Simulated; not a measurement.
# S2Au4, a composed functional: a self-consistent calculation at fixed positions

Program: an electronic-structure code (development build), plane waves with its own PAW datasets. The cell is disordered. It was generated, and needn't be a real material.

## Input

Lengths are in Å, energies in eV and positions fractional. Keys for the starting density, mixing and convergence are left out.

```yaml
crystal:
  lattice:
    - [5.059407, -0.516887, -0.329161]
    - [-1.591595, 4.965886, -0.030149]
    - [-0.234695, 0.834277, 5.510988]
  atoms:
    - { symbol: S, position: [0.47712, 0.278112, 0.717538] }
    - { symbol: S, position: [0.249665, 0.989155, 0.35778] }
    - { symbol: Au, position: [0.068954, 0.511281, 0.691734] }
    - { symbol: Au, position: [0.750502, 0.884826, 0.690311] }
    - { symbol: Au, position: [0.806949, 0.314448, 0.185363] }
    - { symbol: Au, position: [0.440161, 0.647192, 0.150892] }
kpoints:
  mp_grid: { grid: [4, 4, 3], shift: [0.0, 0.0, 0.0] }
magnetization:
  spin_polarized: false
scf:
  occupations: { method: gaussian, width: 0.0848 }
  lower_state_search: "off"
hamiltonian:
  pseudopotentials: { kind: paw }
  xc: { exchange: rpbe, correlation: pbe }
basis:
  ecutwfc: 420
```

## Result

- Free energy: -54461.9215 eV per cell, -9076.9869 eV per atom (its zero depends on the PAW datasets)
- Energy extrapolated to zero smearing: -54461.9189 eV per cell
- Valence electrons: 88
- k-points at the start of the run: 26
- Spin: not polarised

Electrons near each atom are the smooth valence density's integral over a sphere (radii in Å: S 1.32, Au 1.40). The spheres may overlap, only waves up to 11 Å⁻¹ are summed, and the values aren't ionic charges.

| Atom | Electrons |
|---|---|
| S 1 | 4.99 |
| S 2 | 4.98 |
| Au 3 | 17.63 |
| Au 4 | 17.58 |
| Au 5 | 17.58 |
| Au 6 | 17.59 |

Long-wave Fourier components of the smooth valence density, as the integral over the cell of the density times exp(-iG·r), in electrons:

| h k l | d, Å | Re | Im |
|---|---|---|---|
| 0 0 1 | 5.503 | 0.34 | 3.07 |
| 0 1 0 | 4.752 | -15.7 | 5.58 |
| 1 0 0 | 4.662 | 0.94 | 12.8 |
| 1 -1 0 | 4.255 | -13.8 | 22.1 |
| 0 1 1 | 3.813 | -16.6 | 3.50 |
| 1 0 -1 | 3.682 | -7.42 | -12.8 |
| 1 -1 -1 | 3.664 | 1.31 | -2.58 |
| 1 0 1 | 3.445 | -10.6 | 14.9 |
| 0 1 -1 | 3.413 | 0.99 | -6.77 |
| 1 -1 1 | 3.131 | -4.96 | 10.3 |
| 1 1 0 | 2.824 | 0.66 | 0.19 |
| 0 0 2 | 2.752 | -29.1 | -31.4 |
| 1 -2 0 | 2.556 | 31.3 | -19.5 |
| 1 1 1 | 2.539 | -11.9 | -37.0 |

This state isn't known to be the ground state.
